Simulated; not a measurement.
# PdCoO2, a composed functional: a self-consistent calculation at fixed positions

Program: an electronic-structure code (development build), plane waves with its own PAW datasets. The cell matches entry 4515175 of the Crystallography Open Database, at 0.983 times its volume per atom.

## Input

Lengths are in Å, energies in eV and positions fractional. Keys for the starting density, mixing and convergence are left out.

```yaml
crystal:
  lattice:
    - [1.41419, 2.449446, 0.0]
    - [-1.41419, 2.449446, 0.0]
    - [0.0, -1.632964, 5.925181]
  atoms:
    - { symbol: Pd, position: [0.0, 0.0, 0.0] }
    - { symbol: Co, position: [0.5, 0.5, 0.5] }
    - { symbol: O, position: [0.11215, 0.11215, 0.33645] }
    - { symbol: O, position: [0.88785, 0.88785, 0.66355] }
kpoints:
  mp_grid: { grid: [7, 7, 3], shift: [0.5, 0.5, 0.5] }
magnetization:
  spin_polarized: false
scf:
  occupations: { method: fermi_dirac, width: 0.0381 }
  lower_state_search: "off"
hamiltonian:
  pseudopotentials: { kind: paw }
  xc: { exchange: rpbe, correlation: lyp }
basis:
  ecutwfc: 420
```

## Result

- Free energy: -13247.4590 eV per cell, -3311.8647 eV per atom (its zero depends on the PAW datasets)
- Energy extrapolated to zero smearing: -13247.4578 eV per cell
- Valence electrons: 47
- k-points at the start of the run: 44
- Spin: not polarised

Electrons near each atom are the smooth valence density's integral over a sphere (radii in Å: Pd 1.40, Co 1.39, O 0.95). The spheres may overlap, only waves up to 11 Å⁻¹ are summed, and the values aren't ionic charges.

| Atom | Electrons |
|---|---|
| Pd 1 | 17.47 |
| Co 2 | 18.02 |
| O 3 | 5.78 |
| O 4 | 5.78 |

Long-wave Fourier components of the smooth valence density, as its integral over the cell times exp(-iG·r), in electrons:

| h k l | d, Å | Re | Im |
|---|---|---|---|
| 0 0 1 | 5.925 | -5.29 | 0.00 |
| 0 0 2 | 2.963 | 19.9 | 0.00 |
| 0 1 0 | 2.426 | 4.10 | 0.00 |
| 1 0 0 | 2.426 | 4.10 | 0.00 |
| 1 1 -1 | 2.426 | 4.07 | 0.00 |
| 0 1 -1 | 2.361 | 21.2 | 0.00 |
| 1 0 -1 | 2.361 | 21.2 | 0.00 |
| 1 1 0 | 2.361 | 21.2 | 0.00 |
| 0 1 1 | 2.145 | 12.1 | 0.00 |
| 1 0 1 | 2.145 | 12.1 | 0.00 |
| 1 1 -2 | 2.145 | 12.0 | 0.00 |
| 0 1 -2 | 2.017 | -7.78 | 0.00 |
| 1 0 -2 | 2.017 | -7.78 | 0.00 |
| 1 1 1 | 2.017 | -7.81 | 0.00 |

This state isn't known to be the ground state.
